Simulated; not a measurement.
# Cu2Al4, HSE06: a self-consistent calculation at fixed positions

Program: an electronic-structure code (development build), plane waves with its own PAW datasets. The cell is strained, with displaced atoms. It was generated, and needn't be a real material.

## Input

Lengths are in Å, energies in eV and positions fractional. Keys for the starting density, mixing and convergence are left out.

```yaml
crystal:
  lattice:
    - [-0.015775, -0.035802, 4.934488]
    - [3.074496, -3.120765, 2.479701]
    - [3.075008, 3.105502, -2.499325]
  atoms:
    - { symbol: Cu, position: [0.221994, 0.015548, 0.976263], spin: 1.0 }
    - { symbol: Cu, position: [0.76959, 0.000872, 0.016194], spin: 1.0 }
    - { symbol: Al, position: [0.645828, 0.479148, 0.822924], spin: 0.0 }
    - { symbol: Al, position: [0.167618, 0.169245, 0.497702], spin: 0.0 }
    - { symbol: Al, position: [0.333012, 0.500364, 0.185585], spin: 0.0 }
    - { symbol: Al, position: [0.833427, 0.821406, 0.500321], spin: 0.0 }
kpoints:
  mp_grid: { grid: [3, 3, 3], shift: [0, 0, 0] }
magnetization:
  spin_polarized: true
scf:
  occupations: { method: fermi_dirac }
hamiltonian:
  pseudopotentials: { kind: paw }
  xc: hse06
basis:
  ecutwfc: 420
```

## Result

The hybrid ran on the mesh above. Its free energy and density were then corrected to a 5×4×4 mesh, by adding the change that a PBE run showed between the two meshes.

- Free energy: -15400.5263 eV per cell, -2566.7544 eV per atom (its zero depends on the PAW datasets)
- Valence electrons: 50
- k-points at the start of the run: 14
- Spin: collinear, with every site's spin moment under 0.01 μB

Electrons near each atom are the smooth valence density's integral over a sphere (radii in Å: Cu 1.40, Al 1.40). The spheres may overlap, only waves up to 11 Å⁻¹ are summed, and the values aren't ionic charges.

| Atom | Electrons |
|---|---|
| Cu 1 | 18.91 |
| Cu 2 | 18.92 |
| Al 3 | 2.05 |
| Al 4 | 2.07 |
| Al 5 | 2.04 |
| Al 6 | 2.04 |

Long-wave Fourier components of the smooth valence density, as its integral over the cell times exp(-iG·r), in electrons:

| h k l | d, Å | Re | Im |
|---|---|---|---|
| 0 1 0 | 4.373 | 31.7 | -1.87 |
| 0 0 1 | 4.352 | 31.3 | 0.74 |
| 1 1 -1 | 3.886 | -0.52 | -0.11 |
| 1 0 -1 | 3.861 | 0.85 | 0.12 |
| 1 1 0 | 3.836 | 3.47 | 0.06 |
| 1 0 0 | 3.831 | 4.67 | 0.04 |
| 0 1 -1 | 3.095 | 28.1 | -2.28 |
| 0 1 1 | 3.075 | 28.6 | -0.87 |
| 2 1 -1 | 2.467 | -25.8 | 0.65 |
| 1 2 -1 | 2.426 | -1.61 | 0.20 |
| 1 1 -2 | 2.425 | -3.99 | 0.25 |
| 1 0 -2 | 2.413 | -2.51 | 0.06 |
| 1 2 0 | 2.409 | 1.33 | -0.14 |
| 1 -1 -1 | 2.408 | 1.67 | 0.11 |

This state isn't known to be the ground state.
